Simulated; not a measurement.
# Y8Ir2, HSE06: a self-consistent calculation at fixed positions

Program: an electronic-structure code (development build), plane waves with its own PAW datasets. The cell is a known structure type with other elements put in, at an estimated volume. It was generated, and needn't be a real material.

## Input

Lengths are in Å, energies in eV and positions fractional. Keys for the starting density, mixing and convergence are left out.

```yaml
crystal:
  lattice:
    - [-4.385551, 4.385551, 4.030983]
    - [4.385551, -4.385551, 4.030983]
    - [4.385551, 4.385551, -4.030983]
  atoms:
    - { symbol: "Y", position: [0.2351, 0.9308, 0.3043] }
    - { symbol: "Y", position: [0.6808, 0.8765, 0.1957] }
    - { symbol: "Y", position: [0.6265, 0.9308, 0.6957] }
    - { symbol: "Y", position: [0.6808, 0.4851, 0.8043] }
    - { symbol: "Y", position: [0.5149, 0.3192, 0.1957] }
    - { symbol: "Y", position: [0.0692, 0.7649, 0.6957] }
    - { symbol: "Y", position: [0.1235, 0.3192, 0.8043] }
    - { symbol: "Y", position: [0.0692, 0.3735, 0.3043] }
    - { symbol: Ir, position: [0.0, 0.0, 0.0] }
    - { symbol: Ir, position: [0.75, 0.25, 0.5] }
kpoints:
  mp_grid: { grid: [2, 2, 2], shift: [0, 0, 0] }
magnetization:
  spin_polarized: false
scf:
  occupations: { method: methfessel_paxton, width: 0.016 }
hamiltonian:
  pseudopotentials: { kind: paw }
  xc: hse06
basis:
  ecutwfc: 420
```

## Result

The hybrid ran on the mesh above. Its free energy and density were then corrected to a 3×3×3 mesh, by adding the change that a PBE run showed between the two meshes.

- Free energy: -54686.7135 eV per cell, -5468.6714 eV per atom (its zero depends on the PAW datasets)
- Valence electrons: 122
- k-points at the start of the run: 4
- Spin: not polarised

Electrons near each atom are the smooth valence density's integral over a sphere (radii in Å: Y 1.40, Ir 1.40). The spheres may overlap, only waves up to 11 Å⁻¹ are summed, and the values aren't ionic charges.

| Atom | Electrons |
|---|---|
| Y 1 | 8.82 |
| Y 2 | 8.82 |
| Y 3 | 8.82 |
| Y 4 | 8.82 |
| Y 5 | 8.82 |
| Y 6 | 8.82 |
| Y 7 | 8.82 |
| Y 8 | 8.82 |
| Ir 9 | 16.16 |
| Ir 10 | 16.16 |

Long-wave Fourier components of the smooth valence density, as its integral over the cell times exp(-iG·r), in electrons:

| h k l | d, Å | Re | Im |
|---|---|---|---|
| 0 1 0 | 5.936 | 15.6 | -15.6 |
| 0 1 -1 | 5.936 | 15.6 | 15.6 |
| 1 0 0 | 5.936 | 15.6 | 15.6 |
| 1 0 -1 | 5.936 | 15.6 | -15.6 |
| 1 -1 1 | 4.386 | 33.1 | 0.00 |
| 1 -1 -1 | 4.386 | 33.1 | 0.00 |
| 0 1 1 | 3.527 | 1.49 | 1.49 |
| 0 1 -2 | 3.527 | 1.49 | -1.49 |
| 1 0 1 | 3.527 | 1.49 | -1.49 |
| 1 0 -2 | 3.527 | 1.49 | 1.49 |
| 1 -2 0 | 3.527 | 1.49 | -1.49 |
| 1 -2 1 | 3.527 | 1.49 | 1.49 |
| 2 -1 0 | 3.527 | 1.49 | -1.49 |
| 2 -1 -1 | 3.527 | 1.49 | 1.49 |

This state isn't known to be the ground state.
